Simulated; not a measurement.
# Sc4Si8, revPBE: a self-consistent calculation at fixed positions

Program: an electronic-structure code (development build), plane waves with its own PAW datasets. The cell is strained, with displaced atoms. It was generated, and needn't be a real material.

## Input

Lengths are in Å, energies in eV and positions fractional. Keys for the starting density, mixing and convergence are left out.

```yaml
crystal:
  lattice:
    - [3.637793, 0.031509, -3.924294]
    - [-3.699066, 6.514775, -0.109562]
    - [1.954071, 3.250857, 4.026326]
  atoms:
    - { symbol: Sc, position: [0.999167, 0.987973, 0.04026] }
    - { symbol: Sc, position: [0.994212, 0.476094, 0.924356] }
    - { symbol: Sc, position: [0.468626, 0.758799, 0.503362] }
    - { symbol: Sc, position: [0.52136, 0.244461, 0.49566] }
    - { symbol: Si, position: [0.374544, 0.825787, 0.950409] }
    - { symbol: Si, position: [0.426437, 0.413743, 0.902636] }
    - { symbol: Si, position: [0.903463, 0.129689, 0.432973] }
    - { symbol: Si, position: [0.017563, 0.658513, 0.36657] }
    - { symbol: Si, position: [0.102424, 0.397846, 0.569181] }
    - { symbol: Si, position: [0.087005, 0.894994, 0.567553] }
    - { symbol: Si, position: [0.598113, 0.613677, 0.0806] }
    - { symbol: Si, position: [0.569654, 0.129862, 0.052624] }
kpoints:
  mp_grid: { grid: [4, 3, 4], shift: [0.5, 0.5, 0.5] }
magnetization:
  spin_polarized: false
scf:
  occupations: { method: gaussian, width: 0.0126 }
  lower_state_search: "off"
hamiltonian:
  pseudopotentials: { kind: paw }
  xc: revpbe
basis:
  ecutwfc: 420
```

## Result

- Free energy: -13658.5746 eV per cell, -1138.2146 eV per atom (its zero depends on the PAW datasets)
- Energy extrapolated to zero smearing: -13658.5743 eV per cell
- Valence electrons: 76
- k-points at the start of the run: 24
- Spin: not polarised

Electrons near each atom are the smooth valence density's integral over a sphere (radii in Å: Sc 1.40, Si 1.40). The spheres may overlap, only waves up to 11 Å⁻¹ are summed, and the values aren't ionic charges.

| Atom | Electrons |
|---|---|
| Sc 1 | 9.67 |
| Sc 2 | 9.76 |
| Sc 3 | 9.87 |
| Sc 4 | 9.59 |
| Si 5 | 3.91 |
| Si 6 | 4.31 |
| Si 7 | 3.95 |
| Si 8 | 4.22 |
| Si 9 | 4.25 |
| Si 10 | 3.99 |
| Si 11 | 4.21 |
| Si 12 | 3.71 |

Long-wave Fourier components of the smooth valence density, as its integral over the cell times exp(-iG·r), in electrons:

| h k l | d, Å | Re | Im |
|---|---|---|---|
| 0 1 0 | 6.860 | -0.15 | 0.65 |
| 0 0 1 | 5.115 | -0.79 | 1.16 |
| 1 0 0 | 4.960 | 0.64 | -2.32 |
| 0 1 1 | 4.724 | 0.05 | -5.86 |
| 1 -1 0 | 4.599 | -4.27 | 0.73 |
| 1 -1 -1 | 4.285 | 6.16 | 4.01 |
| 1 0 -1 | 4.000 | 15.1 | 0.88 |
| 0 1 -1 | 3.673 | -2.10 | 5.69 |
| 1 1 0 | 3.615 | 4.19 | 0.44 |
| 0 2 0 | 3.430 | -0.23 | 3.03 |
| 1 -2 -1 | 3.353 | -2.83 | -4.47 |
| 0 2 1 | 3.264 | 20.0 | 3.99 |
| 1 0 1 | 3.240 | 19.7 | 2.19 |
| 1 -2 0 | 3.221 | 21.3 | -2.50 |

This state isn't known to be the ground state.
